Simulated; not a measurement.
# Rh2Li2O4, r2SCAN with spin-orbit coupling: a self-consistent calculation at fixed positions

Program: an electronic-structure code (development build), plane waves with its own PAW datasets. The cell matches entry 1008161 of the Crystallography Open Database, at 1.000 times its volume per atom.

## Input

Lengths are in Å, energies in eV and positions fractional. Keys for the starting density, mixing and convergence are left out.

```yaml
crystal:
  lattice:
    - [3.020181, 0.0, 0.0]
    - [-1.510091, 2.615557, 0.0]
    - [-3.020182, 1.743704, 9.533912]
  atoms:
    - { symbol: Rh, position: [0.0, 0.0, 0.0], spin: 1, spin_axis: [-0.2975, 0.17176, 0.93914] }
    - { symbol: Rh, position: [0.0, 0.0, 0.5], spin: 1, spin_axis: [-0.2975, 0.17176, 0.93914] }
    - { symbol: Li, position: [0.5, 0.5, 0.25] }
    - { symbol: Li, position: [0.5, 0.5, 0.75] }
    - { symbol: O, position: [0.25, 0.75, 0.375] }
    - { symbol: O, position: [0.25, 0.75, 0.875] }
    - { symbol: O, position: [0.75, 0.25, 0.125] }
    - { symbol: O, position: [0.75, 0.25, 0.625] }
kpoints:
  mp_grid: { grid: [7, 7, 2], shift: [0.0, 0.0, 0.5] }
magnetization:
  noncollinear: true
  spin_orbit: true
scf:
  occupations: { method: fermi_dirac, width: 0.0892 }
hamiltonian:
  pseudopotentials: { kind: paw_fr }
  xc: r2scan
basis:
  ecutwfc: 500
```

## Result

- Free energy: -15502.0305 eV per cell, -1937.7538 eV per atom (its zero depends on the PAW datasets)
- Energy extrapolated to zero smearing: -15502.0304 eV per cell
- Valence electrons: 64
- k-points at the start of the run: 49
- Spin: spinor wavefunctions, with every site's spin moment under 0.01 μB

Electrons near each atom are the smooth valence density's integral over a sphere (radii in Å: Rh 1.40, Li 1.40, O 0.95). The spheres may overlap, only waves up to 11 Å⁻¹ are summed, and the values aren't ionic charges.

| Atom | Electrons |
|---|---|
| Rh 1 | 16.41 |
| Rh 2 | 16.41 |
| Li 3 | 3.32 |
| Li 4 | 3.32 |
| O 5 | 5.68 |
| O 6 | 5.68 |
| O 7 | 5.68 |
| O 8 | 5.68 |

Long-wave Fourier components of the smooth valence density, as its integral over the cell times exp(-iG·r), in electrons:

| h k l | d, Å | Re | Im |
|---|---|---|---|
| 0 0 2 | 4.767 | 22.9 | 0.00 |
| 0 1 0 | 2.573 | 15.1 | 0.00 |
| 1 -1 -2 | 2.573 | 15.1 | 0.00 |
| 1 0 0 | 2.573 | 15.1 | 0.00 |
| 0 1 2 | 2.456 | 5.64 | 0.00 |
| 1 -1 0 | 2.456 | 5.64 | 0.00 |
| 1 0 -2 | 2.456 | 5.64 | 0.00 |
| 0 0 4 | 2.384 | 5.56 | 0.00 |
| 0 1 -2 | 2.111 | 30.4 | 0.00 |
| 1 -1 -4 | 2.111 | 30.4 | 0.00 |
| 1 0 2 | 2.111 | 30.4 | 0.00 |
| 0 1 4 | 1.930 | 9.91 | 0.00 |
| 1 -1 2 | 1.930 | 9.91 | 0.00 |
| 1 0 -4 | 1.930 | 9.91 | 0.00 |

This state isn't known to be the ground state.
